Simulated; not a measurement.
# GeCs2F6, PBE: a self-consistent calculation at fixed positions

Program: an electronic-structure code (development build), plane waves with its own PAW datasets. The cell is strained, with displaced atoms. It was generated, and needn't be a real material.

## Input

Lengths are in Å, energies in eV and positions fractional. Keys for the starting density, mixing and convergence are left out.

```yaml
crystal:
  lattice:
    - [0.038969, 4.350764, 4.411185]
    - [4.232422, -0.097061, 4.547215]
    - [4.147408, 4.401779, -0.012046]
  atoms:
    - { symbol: Ge, position: [0.012934, 0.000482, 0.993117] }
    - { symbol: Cs, position: [0.249675, 0.256916, 0.251483] }
    - { symbol: Cs, position: [0.748774, 0.7467, 0.746706] }
    - { symbol: F, position: [0.799023, 0.193102, 0.199422] }
    - { symbol: F, position: [0.211094, 0.797692, 0.182502] }
    - { symbol: F, position: [0.188336, 0.791673, 0.804387] }
    - { symbol: F, position: [0.795039, 0.196722, 0.806895] }
    - { symbol: F, position: [0.204344, 0.197843, 0.80171] }
    - { symbol: F, position: [0.781311, 0.799702, 0.210798] }
kpoints:
  mp_grid: { grid: [4, 4, 4], shift: [0.5, 0.5, 0.5] }
magnetization:
  spin_polarized: false
scf:
  occupations: { method: fermi_dirac }
  lower_state_search: "off"
hamiltonian:
  pseudopotentials: { kind: paw }
  xc: pbe
basis:
  ecutwfc: 420
```

## Result

- Free energy: -20493.6752 eV per cell, -2277.0750 eV per atom (its zero depends on the PAW datasets)
- Energy extrapolated to zero smearing: -20493.6752 eV per cell
- Valence electrons: 74
- k-points at the start of the run: 32
- Spin: not polarised

Electrons near each atom are the smooth valence density's integral over a sphere (radii in Å: Ge 1.40, Cs 1.40, F 0.96). The spheres may overlap, only waves up to 11 Å⁻¹ are summed, and the values aren't ionic charges.

| Atom | Electrons |
|---|---|
| Ge 1 | 16.58 |
| Cs 2 | 6.72 |
| Cs 3 | 6.72 |
| F 4 | 6.84 |
| F 5 | 6.81 |
| F 6 | 6.84 |
| F 7 | 6.77 |
| F 8 | 6.79 |
| F 9 | 6.72 |

Long-wave Fourier components of the smooth valence density, as its integral over the cell times exp(-iG·r), in electrons:

| h k l | d, Å | Re | Im |
|---|---|---|---|
| 0 1 0 | 5.147 | 23.4 | 0.30 |
| 0 0 1 | 5.012 | 24.2 | 0.43 |
| 1 1 1 | 5.003 | 23.7 | 0.07 |
| 1 0 0 | 4.943 | 22.3 | -0.59 |
| 1 1 0 | 4.482 | 15.1 | -0.34 |
| 1 0 1 | 4.423 | 16.0 | -0.24 |
| 0 1 1 | 4.169 | 16.0 | 0.37 |
| 0 1 -1 | 3.201 | 9.86 | -0.19 |
| 2 1 1 | 3.097 | 8.04 | -0.54 |
| 1 2 1 | 3.097 | 8.71 | -1.28 |
| 1 -1 0 | 3.049 | 8.70 | 0.19 |
| 1 1 2 | 3.019 | 9.42 | -1.34 |
| 1 0 -1 | 3.010 | 8.27 | -3.00 |
| 1 2 0 | 2.731 | 7.77 | -0.86 |

This state isn't known to be the ground state.
